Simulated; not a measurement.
# S2CuSc, LDA: a self-consistent calculation at fixed positions

Program: an electronic-structure code (development build), plane waves with its own PAW datasets. The cell is strained, with displaced atoms. It was generated, and needn't be a real material.

## Input

Lengths are in Å, energies in eV and positions fractional. Keys for the starting density, mixing and convergence are left out.

```yaml
crystal:
  lattice:
    - [1.847871, 3.173599, 0.000869]
    - [-1.849951, 3.1748, -0.001586]
    - [0.004009, -0.000676, 6.037927]
  atoms:
    - { symbol: S, position: [0.282569, 0.361615, 0.776416] }
    - { symbol: S, position: [0.742822, 0.63349, 0.246878] }
    - { symbol: Cu, position: [0.329477, 0.330728, 0.383316], spin: 1, spin_axis: [1.0, 0.0, 0.0] }
    - { symbol: Sc, position: [0.02152, 0.031146, 0.973602] }
kpoints:
  mp_grid: { grid: [6, 6, 3], shift: [0.5, 0.0, 0.5] }
magnetization:
  noncollinear: true
  spin_orbit: false
  spin_spiral: { q: [0.288, -0.183, 0.395] }
scf:
  occupations: { method: fermi_dirac, width: 0.0906 }
hamiltonian:
  pseudopotentials: { kind: paw }
  xc: lda
basis:
  ecutwfc: 420
```

## Result

- Free energy: -10388.5826 eV per cell, -2597.1457 eV per atom (its zero depends on the PAW datasets)
- Energy extrapolated to zero smearing: -10388.5823 eV per cell
- Valence electrons: 42
- k-points at the start of the run: 54
- Spin: spinor wavefunctions, with every site's spin moment under 0.01 μB

Electrons near each atom are the smooth valence density's integral over a sphere (radii in Å: S 1.32, Cu 1.40, Sc 1.40). The spheres may overlap, only waves up to 11 Å⁻¹ are summed, and the values aren't ionic charges.

| Atom | Electrons |
|---|---|
| S 1 | 5.54 |
| S 2 | 5.65 |
| Cu 3 | 18.89 |
| Sc 4 | 9.85 |

Long-wave Fourier components of the smooth valence density, as the integral over the cell of the density times exp(-iG·r), in electrons:

| h k l | d, Å | Re | Im |
|---|---|---|---|
| 0 0 1 | 6.038 | -3.05 | -10.3 |
| 0 1 0 | 3.196 | -4.65 | -14.4 |
| 1 0 0 | 3.194 | -1.26 | -14.0 |
| 1 1 0 | 3.174 | -5.65 | 10.7 |
| 0 0 2 | 3.019 | 2.34 | 17.4 |
| 0 1 -1 | 2.826 | 15.1 | 2.05 |
| 1 0 1 | 2.825 | 7.28 | 13.2 |
| 0 1 1 | 2.823 | 6.00 | 13.4 |
| 1 0 -1 | 2.822 | 14.3 | 2.95 |
| 1 1 -1 | 2.810 | 5.95 | -16.7 |
| 1 1 1 | 2.809 | 15.7 | -4.26 |
| 0 1 -2 | 2.196 | -6.11 | 2.71 |
| 1 0 2 | 2.195 | 15.5 | -6.10 |
| 0 1 2 | 2.193 | 16.5 | -6.58 |

This state isn't known to be the ground state.
